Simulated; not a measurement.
# MnO2H2, r2SCAN: a self-consistent calculation at fixed positions

Program: an electronic-structure code (development build), plane waves with its own PAW datasets. The cell is strained, with displaced atoms. It was generated, and needn't be a real material.

## Input

Lengths are in Å, energies in eV and positions fractional. Keys for the starting density, mixing and convergence are left out.

```yaml
crystal:
  lattice:
    - [1.613876, 2.75301, -0.006023]
    - [-1.583025, 2.735198, -0.022567]
    - [0.022806, -0.022754, 4.368407]
  atoms:
    - { symbol: Mn, position: [0.999542, 0.01544, 0.013663] }
    - { symbol: O, position: [0.363812, 0.317615, 0.230939] }
    - { symbol: O, position: [0.665989, 0.65365, 0.765105] }
    - { symbol: H, position: [0.297856, 0.337605, 0.434172] }
    - { symbol: H, position: [0.682965, 0.671535, 0.535649] }
kpoints:
  mp_grid: { grid: [6, 7, 4], shift: [0.5, 0.5, 0.0] }
magnetization:
  spin_polarized: false
scf:
  occupations: { method: fermi_dirac }
  lower_state_search: "off"
hamiltonian:
  pseudopotentials: { kind: paw }
  xc: r2scan
basis:
  ecutwfc: 500
```

## Result

- Free energy: -5071.7539 eV per cell, -1014.3508 eV per atom (its zero depends on the PAW datasets)
- Energy extrapolated to zero smearing: -5071.6560 eV per cell
- Valence electrons: 29
- k-points at the start of the run: 84
- Spin: not polarised

Electrons near each atom are the smooth valence density's integral over a sphere (radii in Å: Mn 1.40, O 0.95, H 0.66). The spheres may overlap, only waves up to 11 Å⁻¹ are summed, and the values aren't ionic charges.

| Atom | Electrons |
|---|---|
| Mn 1 | 14.66 |
| O 2 | 5.97 |
| O 3 | 5.84 |
| H 4 | 1.23 |
| H 5 | 0.96 |

Long-wave Fourier components of the smooth valence density, as its integral over the cell times exp(-iG·r), in electrons:

| h k l | d, Å | Re | Im |
|---|---|---|---|
| 0 0 1 | 4.368 | 12.1 | -1.15 |
| 1 0 0 | 2.776 | 4.67 | 0.45 |
| 0 1 0 | 2.749 | 5.22 | -1.35 |
| 1 1 0 | 2.744 | 5.69 | -0.92 |
| 1 0 1 | 2.347 | 2.39 | -0.20 |
| 0 1 -1 | 2.341 | 15.3 | 0.30 |
| 1 0 -1 | 2.339 | 14.7 | 0.17 |
| 1 1 -1 | 2.335 | 2.05 | 0.00 |
| 1 1 1 | 2.313 | 15.4 | -1.42 |
| 0 1 1 | 2.312 | 2.03 | -2.24 |
| 0 0 2 | 2.184 | 1.87 | -1.47 |
| 0 1 -2 | 1.722 | 8.96 | 0.82 |
| 1 0 2 | 1.720 | 8.41 | -1.15 |
| 1 1 -2 | 1.718 | 7.45 | 0.45 |

This state isn't known to be the ground state.
